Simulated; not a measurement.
# Ti2In2Sb2, a composed functional: a self-consistent calculation at fixed positions

Program: an electronic-structure code (development build), plane waves with its own PAW datasets. The cell is a known structure type with other elements put in, at an estimated volume. It was generated, and needn't be a real material.

## Input

Lengths are in Å, energies in eV and positions fractional. Keys for the starting density, mixing and convergence are left out.

```yaml
crystal:
  lattice:
    - [3.86488, 0.0, 0.0]
    - [0.0, 3.86488, 0.0]
    - [0.0, 0.0, 8.574623]
  atoms:
    - { symbol: Ti, position: [0.25, 0.25, 0.24875] }
    - { symbol: Ti, position: [0.75, 0.75, 0.75125] }
    - { symbol: In, position: [0.75, 0.25, 0.0] }
    - { symbol: In, position: [0.25, 0.75, 0.0] }
    - { symbol: Sb, position: [0.25, 0.25, 0.61556] }
    - { symbol: Sb, position: [0.75, 0.75, 0.38444] }
kpoints:
  mp_grid: { grid: [5, 5, 2], shift: [0.0, 0.0, 0.0] }
magnetization:
  spin_polarized: false
scf:
  occupations: { method: fermi_dirac, width: 0.0454 }
  lower_state_search: "off"
hamiltonian:
  pseudopotentials: { kind: paw }
  xc: { exchange: r2scan, correlation: pbesol }
basis:
  ecutwfc: 500
```

## Result

- Free energy: -29274.5024 eV per cell, -4879.0837 eV per atom (its zero depends on the PAW datasets)
- Energy extrapolated to zero smearing: -29274.4864 eV per cell
- Valence electrons: 80
- k-points at the start of the run: 12
- Spin: not polarised

Electrons near each atom are the smooth valence density's integral over a sphere (radii in Å: Ti 1.40, In 1.40, Sb 1.40). The spheres may overlap, only waves up to 11 Å⁻¹ are summed, and the values aren't ionic charges.

| Atom | Electrons |
|---|---|
| Ti 1 | 10.72 |
| Ti 2 | 10.72 |
| In 3 | 11.82 |
| In 4 | 11.82 |
| Sb 5 | 13.12 |
| Sb 6 | 13.12 |

Long-wave Fourier components of the smooth valence density, as its integral over the cell times exp(-iG·r), in electrons:

| h k l | d, Å | Re | Im |
|---|---|---|---|
| 0 0 1 | 8.575 | 3.46 | 0.00 |
| 0 0 2 | 4.287 | 3.81 | 0.00 |
| 0 1 1 | 3.523 | -2.94 | 0.00 |
| 0 1 -1 | 3.523 | 2.94 | 0.00 |
| 1 0 1 | 3.523 | -2.94 | 0.00 |
| 1 0 -1 | 3.523 | 2.94 | 0.00 |
| 0 1 2 | 2.871 | -17.3 | 0.00 |
| 0 1 -2 | 2.871 | 17.3 | 0.00 |
| 1 0 2 | 2.871 | -17.3 | 0.00 |
| 1 0 -2 | 2.871 | 17.3 | 0.00 |
| 0 0 3 | 2.858 | 23.8 | 0.00 |
| 1 1 0 | 2.733 | -15.8 | 0.00 |
| 1 -1 0 | 2.733 | 15.8 | 0.00 |
| 1 1 1 | 2.604 | 24.7 | 0.00 |

This state isn't known to be the ground state.
